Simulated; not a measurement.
# Rb2Br2F12, a composed functional: a self-consistent calculation at fixed positions

Program: an electronic-structure code (development build), plane waves with its own PAW datasets. The cell is a known structure type with other elements put in, at an estimated volume. It was generated, and needn't be a real material.

## Input

Lengths are in Å, energies in eV and positions fractional. Keys for the starting density, mixing and convergence are left out.

```yaml
crystal:
  lattice:
    - [4.087212, 6.106722, 0.0]
    - [4.087212, -6.106722, 0.0]
    - [0.0, 0.0, -5.952644]
  atoms:
    - { symbol: Rb, position: [0.25, 0.75, 0.5468] }
    - { symbol: Rb, position: [0.75, 0.25, 0.4532] }
    - { symbol: Br, position: [0.5, 0.0, 0.0] }
    - { symbol: Br, position: [0.0, 0.5, 0.0] }
    - { symbol: F, position: [0.4294, 0.5706, 0.8541] }
    - { symbol: F, position: [0.0706, 0.9294, 0.8541] }
    - { symbol: F, position: [0.5706, 0.4294, 0.1459] }
    - { symbol: F, position: [0.9294, 0.0706, 0.1459] }
    - { symbol: F, position: [0.6855, 0.9263, 0.7524] }
    - { symbol: F, position: [0.8145, 0.5737, 0.7524] }
    - { symbol: F, position: [0.9263, 0.6855, 0.2476] }
    - { symbol: F, position: [0.5737, 0.8145, 0.2476] }
    - { symbol: F, position: [0.3145, 0.0737, 0.2476] }
    - { symbol: F, position: [0.1855, 0.4263, 0.2476] }
    - { symbol: F, position: [0.0737, 0.3145, 0.7524] }
    - { symbol: F, position: [0.4263, 0.1855, 0.7524] }
kpoints:
  mp_grid: { grid: [3, 3, 3], shift: [0.5, 0.5, 0.5] }
magnetization:
  spin_polarized: false
scf:
  occupations: { method: fermi_dirac }
  lower_state_search: "off"
hamiltonian:
  pseudopotentials: { kind: paw }
  xc:
    exchange: { pbe: { weight: 1.0, kappa: 0.839, mu: 0.1524 } }
    correlation: lyp
basis:
  ecutwfc: 420
```

## Result

- Free energy: -21562.2765 eV per cell, -1347.6423 eV per atom (its zero depends on the PAW datasets)
- Energy extrapolated to zero smearing: -21561.8546 eV per cell
- Valence electrons: 116
- k-points at the start of the run: 8
- Spin: not polarised

Electrons near each atom are the smooth valence density's integral over a sphere (radii in Å: Rb 1.40, Br 1.40, F 0.96). The spheres may overlap, only waves up to 11 Å⁻¹ are summed, and the values aren't ionic charges.

| Atom | Electrons |
|---|---|
| Rb 1 | 7.45 |
| Rb 2 | 7.45 |
| Br 3 | 5.54 |
| Br 4 | 5.54 |
| F 5 | 6.35 |
| F 6 | 6.35 |
| F 7 | 6.35 |
| F 8 | 6.35 |
| F 9 | 6.46 |
| F 10 | 6.46 |
| F 11 | 6.46 |
| F 12 | 6.46 |
| F 13 | 6.46 |
| F 14 | 6.46 |
| F 15 | 6.46 |
| F 16 | 6.46 |

Long-wave Fourier components of the smooth valence density, as its integral over the cell times exp(-iG·r), in electrons:

| h k l | d, Å | Re | Im |
|---|---|---|---|
| 1 -1 0 | 6.107 | -4.68 | 0.00 |
| 0 0 1 | 5.953 | 13.8 | 0.00 |
| 0 1 1 | 4.477 | -0.22 | 0.00 |
| 0 1 -1 | 4.477 | 0.22 | 0.00 |
| 1 0 1 | 4.477 | 0.22 | 0.00 |
| 1 0 -1 | 4.477 | -0.22 | 0.00 |
| 1 -1 1 | 4.263 | 12.6 | 0.00 |
| 1 -1 -1 | 4.263 | 12.6 | 0.00 |
| 1 1 0 | 4.087 | -9.25 | 0.00 |
| 0 2 0 | 3.397 | 8.83 | 0.00 |
| 2 0 0 | 3.397 | 8.83 | 0.00 |
| 1 1 1 | 3.369 | -1.91 | 0.00 |
| 1 1 -1 | 3.369 | -1.91 | 0.00 |
| 1 -2 1 | 3.108 | 2.66 | 0.00 |

This state isn't known to be the ground state.
